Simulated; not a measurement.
# O8V4, r2SCAN: a self-consistent calculation at fixed positions

Program: an electronic-structure code (development build), plane waves with its own PAW datasets. The cell matches entry 1521122 of the Crystallography Open Database, at 1.000 times its volume per atom.

## Input

Lengths are in Å, energies in eV and positions fractional. Keys for the starting density, mixing and convergence are left out.

```yaml
crystal:
  lattice:
    - [4.5415, 2.8815, 0.0]
    - [4.5415, -2.8815, 0.0]
    - [0.02373, 0.0, -4.53194]
  atoms:
    - { symbol: O, position: [0.122, 0.122, 0.221] }
    - { symbol: O, position: [0.878, 0.878, 0.779] }
    - { symbol: V, position: [0.265, 0.735, 0.0] }
    - { symbol: V, position: [0.735, 0.265, 0.0] }
    - { symbol: V, position: [0.24, 0.24, 0.493] }
    - { symbol: V, position: [0.76, 0.76, 0.507] }
    - { symbol: O, position: [0.371, 0.901, 0.693] }
    - { symbol: O, position: [0.099, 0.629, 0.307] }
    - { symbol: O, position: [0.629, 0.099, 0.307] }
    - { symbol: O, position: [0.901, 0.371, 0.693] }
    - { symbol: O, position: [0.608, 0.608, 0.202] }
    - { symbol: O, position: [0.392, 0.392, 0.798] }
kpoints:
  mp_grid: { grid: [4, 4, 4], shift: [0.5, 0.5, 0.5] }
magnetization:
  spin_polarized: false
scf:
  occupations: { method: methfessel_paxton, width: 0.0769 }
  lower_state_search: "off"
hamiltonian:
  pseudopotentials: { kind: paw }
  xc: r2scan
basis:
  ecutwfc: 500
```

## Result

- Free energy: -16225.7545 eV per cell, -1352.1462 eV per atom (its zero depends on the PAW datasets)
- Energy extrapolated to zero smearing: -16225.7543 eV per cell
- Valence electrons: 100
- k-points at the start of the run: 20
- Spin: not polarised

Electrons near each atom are the smooth valence density's integral over a sphere (radii in Å: O 0.95, V 1.40). The spheres may overlap, only waves up to 11 Å⁻¹ are summed, and the values aren't ionic charges.

| Atom | Electrons |
|---|---|
| O 1 | 5.83 |
| O 2 | 5.83 |
| V 3 | 13.21 |
| V 4 | 13.21 |
| V 5 | 13.92 |
| V 6 | 13.92 |
| O 7 | 5.78 |
| O 8 | 5.78 |
| O 9 | 5.78 |
| O 10 | 5.78 |
| O 11 | 5.78 |
| O 12 | 5.78 |

Long-wave Fourier components of the smooth valence density, as its integral over the cell times exp(-iG·r), in electrons:

| h k l | d, Å | Re | Im |
|---|---|---|---|
| 1 1 0 | 4.541 | -0.09 | 0.00 |
| 0 0 1 | 4.532 | -2.35 | 0.00 |
| 0 1 1 | 3.321 | -4.46 | 0.00 |
| 1 0 1 | 3.321 | -4.46 | 0.00 |
| 0 1 -1 | 3.312 | -3.93 | 0.00 |
| 1 0 -1 | 3.312 | -3.93 | 0.00 |
| 1 1 1 | 3.216 | 34.7 | 0.00 |
| 1 1 -1 | 3.200 | 35.9 | 0.00 |
| 1 -1 0 | 2.881 | 0.56 | 0.00 |
| 1 2 0 | 2.680 | -7.48 | 0.00 |
| 2 1 0 | 2.680 | -7.48 | 0.00 |
| 0 2 0 | 2.433 | -23.4 | 0.00 |
| 2 0 0 | 2.433 | -23.4 | 0.00 |
| 1 -1 1 | 2.432 | -18.6 | 0.00 |

This state isn't known to be the ground state.
